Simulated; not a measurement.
# Rb, RPBE: a self-consistent calculation at fixed positions

Program: an electronic-structure code (development build), plane waves with its own PAW datasets. The system is an isolated atom, molecule or cluster in a periodic box.

## Input

Lengths are in Å, energies in eV and positions fractional. Keys for the starting density, mixing and convergence are left out.

```yaml
crystal:
  lattice:
    - [9.833096, 0.0, 0.0]
    - [0.0, 10.349685, 0.0]
    - [0.0, 0.0, 11.479395]
  atoms:
    - { symbol: Rb, position: [0.774447, 0.825045, 0.49224] }
kpoints:
  mp_grid: { grid: [1, 1, 1], shift: [0.0, 0.0, 0.0] }
magnetization:
  spin_polarized: false
scf:
  occupations: { method: fermi_dirac }
  lower_state_search: "off"
hamiltonian:
  pseudopotentials: { kind: paw }
  xc: rpbe
basis:
  ecutwfc: 420
```

## Result

- Free energy: -3273.5611 eV per cell, -3273.5611 eV per atom (its zero depends on the PAW datasets)
- Energy extrapolated to zero smearing: -3273.4918 eV per cell
- Valence electrons: 9
- k-points at the start of the run: 1
- Spin: not polarised

Electrons near each atom are the smooth valence density's integral over a sphere (radii in Å: Rb 1.40). The spheres may overlap, only waves up to 11 Å⁻¹ are summed, and the values aren't ionic charges.

| Atom | Electrons |
|---|---|
| Rb 1 | 7.42 |

Long-wave Fourier components of the smooth valence density, as its integral over the cell times exp(-iG·r), in electrons:

| h k l | d, Å | Re | Im |
|---|---|---|---|
| 0 0 1 | 11.479 | -8.25 | -0.40 |
| 0 1 0 | 10.350 | 3.68 | 7.22 |
| 1 0 0 | 9.833 | 1.22 | 7.91 |
| 0 1 1 | 7.687 | -3.11 | -6.91 |
| 0 1 -1 | 7.687 | -3.76 | -6.57 |
| 1 0 1 | 7.468 | -0.78 | -7.46 |
| 1 0 -1 | 7.468 | -1.51 | -7.34 |
| 1 1 0 | 7.129 | -5.98 | 4.32 |
| 1 -1 0 | 7.129 | 7.01 | 2.31 |
| 1 1 1 | 6.056 | 5.85 | -3.80 |
| 1 1 -1 | 6.056 | 5.45 | -4.35 |
| 1 -1 1 | 6.056 | -6.51 | -2.50 |
| 1 -1 -1 | 6.056 | -6.72 | -1.85 |
| 0 0 2 | 5.740 | 6.82 | 0.67 |

This state isn't known to be the ground state.
